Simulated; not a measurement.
# B2Au, ωPBEh: a self-consistent calculation at fixed positions

Program: an electronic-structure code (development build), plane waves with its own PAW datasets. The cell matches entry 1510576 of the Crystallography Open Database, at 1.038 times its volume per atom.

## Input

Lengths are in Å, energies in eV and positions fractional. Keys for the starting density, mixing and convergence are left out.

```yaml
crystal:
  lattice:
    - [3.179495, 0.0, 0.0]
    - [-1.589748, 2.753524, 0.0]
    - [0.0, 0.0, 3.564275]
  atoms:
    - { symbol: B, position: [0.3333, 0.6667, 0.5] }
    - { symbol: B, position: [0.6666, 0.3333, 0.5] }
    - { symbol: Au, position: [0.0, 0.0, 0.0] }
kpoints:
  mp_grid: { grid: [4, 4, 3], shift: [0, 0, 0] }
magnetization:
  spin_polarized: false
scf:
  occupations: { method: fermi_dirac }
hamiltonian:
  pseudopotentials: { kind: paw }
  xc: wpbeh
basis:
  ecutwfc: 420
```

## Result

The hybrid ran on the mesh above. Its free energy and density were then corrected to a 6×6×5 mesh, by adding the change that a PBE run showed between the two meshes.

- Free energy: -13450.2749 eV per cell, -4483.4250 eV per atom (its zero depends on the PAW datasets)
- Valence electrons: 25
- k-points at the start of the run: 14
- Spin: not polarised

Electrons near each atom are the smooth valence density's integral over a sphere (radii in Å: B 1.15, Au 1.40). The spheres may overlap, only waves up to 11 Å⁻¹ are summed, and the values aren't ionic charges.

| Atom | Electrons |
|---|---|
| B 1 | 3.01 |
| B 2 | 3.01 |
| Au 3 | 17.94 |

Long-wave Fourier components of the smooth valence density, as its integral over the cell times exp(-iG·r), in electrons:

| h k l | d, Å | Re | Im |
|---|---|---|---|
| 0 0 1 | 3.564 | 9.81 | 0.00 |
| 0 1 0 | 2.753 | 9.67 | 0.00 |
| 1 0 0 | 2.753 | 9.67 | 0.00 |
| 1 -1 0 | 2.753 | 9.67 | 0.00 |
| 0 1 1 | 2.179 | 8.81 | 0.00 |
| 0 1 -1 | 2.179 | 8.81 | 0.00 |
| 1 0 1 | 2.179 | 8.81 | 0.00 |
| 1 0 -1 | 2.179 | 8.81 | 0.00 |
| 1 -1 1 | 2.179 | 8.81 | 0.00 |
| 1 -1 -1 | 2.179 | 8.81 | 0.00 |
| 0 0 2 | 1.782 | 6.59 | 0.00 |
| 1 1 0 | 1.590 | 4.42 | 0.00 |
| 1 -2 0 | 1.590 | 4.42 | 0.00 |
| 2 -1 0 | 1.590 | 4.42 | 0.00 |

This state isn't known to be the ground state.
